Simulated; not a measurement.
# Sb7Rh3Mn7, BLYP: a self-consistent calculation at fixed positions

Program: an electronic-structure code (development build), plane waves with its own PAW datasets. The cell is a stack of two films. It was generated, and needn't be a real material.

## Input

Lengths are in Å, energies in eV and positions fractional. Keys for the starting density, mixing and convergence are left out.

```yaml
crystal:
  lattice:
    - [4.353028, -0.061031, 0.064428]
    - [-2.229368, 3.689585, -0.034064]
    - [0.351179, -0.011645, 23.239155]
  atoms:
    - { symbol: Sb, position: [0.849899, 0.514534, 0.041001] }
    - { symbol: Sb, position: [0.532072, 0.870395, 0.199389] }
    - { symbol: Sb, position: [0.195911, 0.193116, 0.360372] }
    - { symbol: Rh, position: [0.545309, 0.875594, 0.082451] }
    - { symbol: Rh, position: [0.18975, 0.206531, 0.240156] }
    - { symbol: Rh, position: [0.85935, 0.544705, 0.402435] }
    - { symbol: Mn, position: [0.183887, 0.192348, 0.122178] }
    - { symbol: Mn, position: [0.854893, 0.524729, 0.282291] }
    - { symbol: Mn, position: [0.519845, 0.859382, 0.441571] }
    - { symbol: Mn, position: [0.659312, 0.12945, 0.595645] }
    - { symbol: Mn, position: [0.654691, 0.135169, 0.832613] }
    - { symbol: Mn, position: [0.654489, 0.139187, 0.714003] }
    - { symbol: Mn, position: [0.669475, 0.130338, 0.952248] }
    - { symbol: Sb, position: [0.987893, 0.790827, 0.655211] }
    - { symbol: Sb, position: [0.996942, 0.796032, 0.891156] }
    - { symbol: Sb, position: [0.332321, 0.470076, 0.533981] }
    - { symbol: Sb, position: [0.319646, 0.449522, 0.775539] }
kpoints:
  mp_grid: { grid: [5, 5, 1], shift: [0.0, 0.5, 0.5] }
magnetization:
  spin_polarized: false
scf:
  occupations: { method: fermi_dirac, width: 0.0151 }
  lower_state_search: "off"
hamiltonian:
  pseudopotentials: { kind: paw }
  xc: blyp
basis:
  ecutwfc: 420
```

## Result

- Free energy: -92094.3725 eV per cell, -5417.3160 eV per atom (its zero depends on the PAW datasets)
- Energy extrapolated to zero smearing: -92094.3504 eV per cell
- Valence electrons: 261
- k-points at the start of the run: 13
- Spin: not polarised

Electrons near each atom are the smooth valence density's integral over a sphere (radii in Å: Sb 1.40, Rh 1.40, Mn 1.40). The spheres may overlap, only waves up to 11 Å⁻¹ are summed, and the values aren't ionic charges.

| Atom | Electrons |
|---|---|
| Sb 1 | 13.27 |
| Sb 2 | 13.23 |
| Sb 3 | 13.20 |
| Rh 4 | 16.40 |
| Rh 5 | 16.40 |
| Rh 6 | 16.32 |
| Mn 7 | 14.27 |
| Mn 8 | 14.23 |
| Mn 9 | 14.27 |
| Mn 10 | 14.25 |
| Mn 11 | 14.35 |
| Mn 12 | 14.31 |
| Mn 13 | 14.23 |
| Sb 14 | 13.10 |
| Sb 15 | 13.11 |
| Sb 16 | 13.08 |
| Sb 17 | 13.11 |

Long-wave Fourier components of the smooth valence density, as its integral over the cell times exp(-iG·r), in electrons:

| h k l | d, Å | Re | Im |
|---|---|---|---|
| 0 0 1 | 23.231 | 2.25 | -14.7 |
| 0 0 2 | 11.616 | -12.3 | -1.11 |
| 0 0 3 | 7.744 | 0.84 | -10.6 |
| 0 0 4 | 5.808 | -14.2 | -1.74 |
| 0 0 5 | 4.646 | 5.91 | -19.7 |
| 0 0 6 | 3.872 | -42.1 | -8.96 |
| 1 -1 0 | 3.787 | -24.9 | 4.09 |
| 1 -1 1 | 3.753 | -7.14 | -27.3 |
| 1 -1 -1 | 3.722 | -8.92 | 25.6 |
| 1 0 0 | 3.693 | -13.7 | 24.1 |
| 1 0 1 | 3.662 | -20.1 | -1.77 |
| 0 1 0 | 3.658 | 17.2 | -20.9 |
| 1 0 -1 | 3.633 | 22.5 | 21.2 |
| 1 -1 2 | 3.628 | 4.01 | 1.18 |

This state isn't known to be the ground state.
